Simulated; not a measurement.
# Ca3Li3Pb3, PBE: a self-consistent calculation at fixed positions

Program: an electronic-structure code (development build), plane waves with its own PAW datasets. The cell is disordered. It was generated, and needn't be a real material.

## Input

Lengths are in Å, energies in eV and positions fractional. Keys for the starting density, mixing and convergence are left out.

```yaml
crystal:
  lattice:
    - [7.16387, 0.288598, 1.645966]
    - [-1.070947, 5.906611, 0.440143]
    - [0.459856, 0.363045, 5.922509]
  atoms:
    - { symbol: Ca, position: [0.625379, 0.818581, 0.956922] }
    - { symbol: Ca, position: [0.106078, 0.142939, 0.691045] }
    - { symbol: Ca, position: [0.522215, 0.271713, 0.223465] }
    - { symbol: Li, position: [0.238309, 0.820154, 0.33592] }
    - { symbol: Li, position: [0.716669, 0.296878, 0.665873] }
    - { symbol: Li, position: [0.98673, 0.604545, 0.771855] }
    - { symbol: Pb, position: [0.057598, 0.365088, 0.176509] }
    - { symbol: Pb, position: [0.842723, 0.759916, 0.344182] }
    - { symbol: Pb, position: [0.420181, 0.576561, 0.630421] }
kpoints:
  mp_grid: { grid: [3, 3, 3], shift: [0.0, 0.5, 0.5] }
magnetization:
  spin_polarized: false
scf:
  occupations: { method: fermi_dirac }
  lower_state_search: "off"
hamiltonian:
  pseudopotentials: { kind: paw }
  xc: pbe
basis:
  ecutwfc: 420
```

## Result

- Free energy: -41784.5031 eV per cell, -4642.7226 eV per atom (its zero depends on the PAW datasets)
- Energy extrapolated to zero smearing: -41784.4293 eV per cell
- Valence electrons: 81
- k-points at the start of the run: 14
- Spin: not polarised

Electrons near each atom are the smooth valence density's integral over a sphere (radii in Å: Ca 1.40, Li 1.40, Pb 1.40). The spheres may overlap, only waves up to 11 Å⁻¹ are summed, and the values aren't ionic charges.

| Atom | Electrons |
|---|---|
| Ca 1 | 8.47 |
| Ca 2 | 8.43 |
| Ca 3 | 8.42 |
| Li 4 | 2.65 |
| Li 5 | 2.63 |
| Li 6 | 2.64 |
| Pb 7 | 12.04 |
| Pb 8 | 12.08 |
| Pb 9 | 12.13 |

Long-wave Fourier components of the smooth valence density, as its integral over the cell times exp(-iG·r), in electrons:

| h k l | d, Å | Re | Im |
|---|---|---|---|
| 1 0 0 | 6.923 | 1.89 | 2.14 |
| 0 1 0 | 5.897 | -11.6 | 2.59 |
| 0 0 1 | 5.601 | -5.12 | -7.18 |
| 1 0 1 | 5.249 | 7.43 | -3.79 |
| 1 -1 0 | 4.900 | 15.8 | 11.2 |
| 0 1 1 | 4.438 | 0.41 | -3.35 |
| 1 1 0 | 4.167 | -8.95 | -0.94 |
| 1 1 1 | 3.979 | -1.86 | 12.4 |
| 1 -1 1 | 3.865 | -18.1 | 11.5 |
| 1 0 -1 | 3.802 | -6.90 | 9.97 |
| 0 1 -1 | 3.766 | 6.03 | -5.88 |
| 1 -1 -1 | 3.533 | 1.89 | 1.23 |
| 2 0 1 | 3.483 | 6.04 | -17.4 |
| 2 0 0 | 3.462 | 13.2 | -5.06 |

This state isn't known to be the ground state.
